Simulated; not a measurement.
# Zr2V4, PBE: a self-consistent calculation at fixed positions

Program: an electronic-structure code (development build), plane waves with its own PAW datasets. The cell is a known structure type with other elements put in, at an estimated volume. It was generated, and needn't be a real material.

## Input

Lengths are in Å, energies in eV and positions fractional. Keys for the starting density, mixing and convergence are left out.

```yaml
crystal:
  lattice:
    - [0.0, 3.691475, 3.691475]
    - [3.691475, 0.0, 3.691475]
    - [3.691475, 3.691475, 0.0]
  atoms:
    - { symbol: Zr, position: [0.0, 0.0, 0.0] }
    - { symbol: Zr, position: [0.25, 0.25, 0.25] }
    - { symbol: V, position: [0.625, 0.625, 0.625] }
    - { symbol: V, position: [0.125, 0.625, 0.625] }
    - { symbol: V, position: [0.625, 0.625, 0.125] }
    - { symbol: V, position: [0.625, 0.125, 0.625] }
kpoints:
  mp_grid: { grid: [4, 4, 4], shift: [0.0, 0.0, 0.0] }
magnetization:
  spin_polarized: false
scf:
  occupations: { method: fermi_dirac }
  lower_state_search: "off"
hamiltonian:
  pseudopotentials: { kind: paw }
  xc: pbe
basis:
  ecutwfc: 420
```

## Result

- Free energy: -20017.2461 eV per cell, -3336.2077 eV per atom (its zero depends on the PAW datasets)
- Energy extrapolated to zero smearing: -20017.0454 eV per cell
- Valence electrons: 76
- k-points at the start of the run: 8
- Spin: not polarised

Electrons near each atom are the smooth valence density's integral over a sphere (radii in Å: Zr 1.40, V 1.40). The spheres may overlap, only waves up to 11 Å⁻¹ are summed, and the values aren't ionic charges.

| Atom | Electrons |
|---|---|
| Zr 1 | 10.10 |
| Zr 2 | 10.10 |
| V 3 | 12.40 |
| V 4 | 12.40 |
| V 5 | 12.40 |
| V 6 | 12.40 |

Long-wave Fourier components of the smooth valence density, as its integral over the cell times exp(-iG·r), in electrons:

| h k l | d, Å | Re | Im |
|---|---|---|---|
| 0 1 0 | 4.263 | -6.28 | 6.28 |
| 1 0 0 | 4.263 | -6.28 | 6.28 |
| 1 1 1 | 4.263 | -6.28 | -6.28 |
| 0 0 1 | 4.263 | -6.28 | 6.28 |
| 1 -1 0 | 2.610 | 9.90 | 0.00 |
| 0 1 -1 | 2.610 | 9.90 | 0.00 |
| 1 0 -1 | 2.610 | 9.90 | 0.00 |
| 1 2 1 | 2.610 | 9.90 | 0.00 |
| 2 1 1 | 2.610 | 9.90 | 0.00 |
| 1 1 2 | 2.610 | 9.90 | 0.00 |
| 1 2 0 | 2.226 | 12.9 | 12.9 |
| 2 1 0 | 2.226 | 12.9 | 12.9 |
| 2 2 1 | 2.226 | 12.9 | -12.9 |
| 0 2 1 | 2.226 | 12.9 | 12.9 |

This state isn't known to be the ground state.
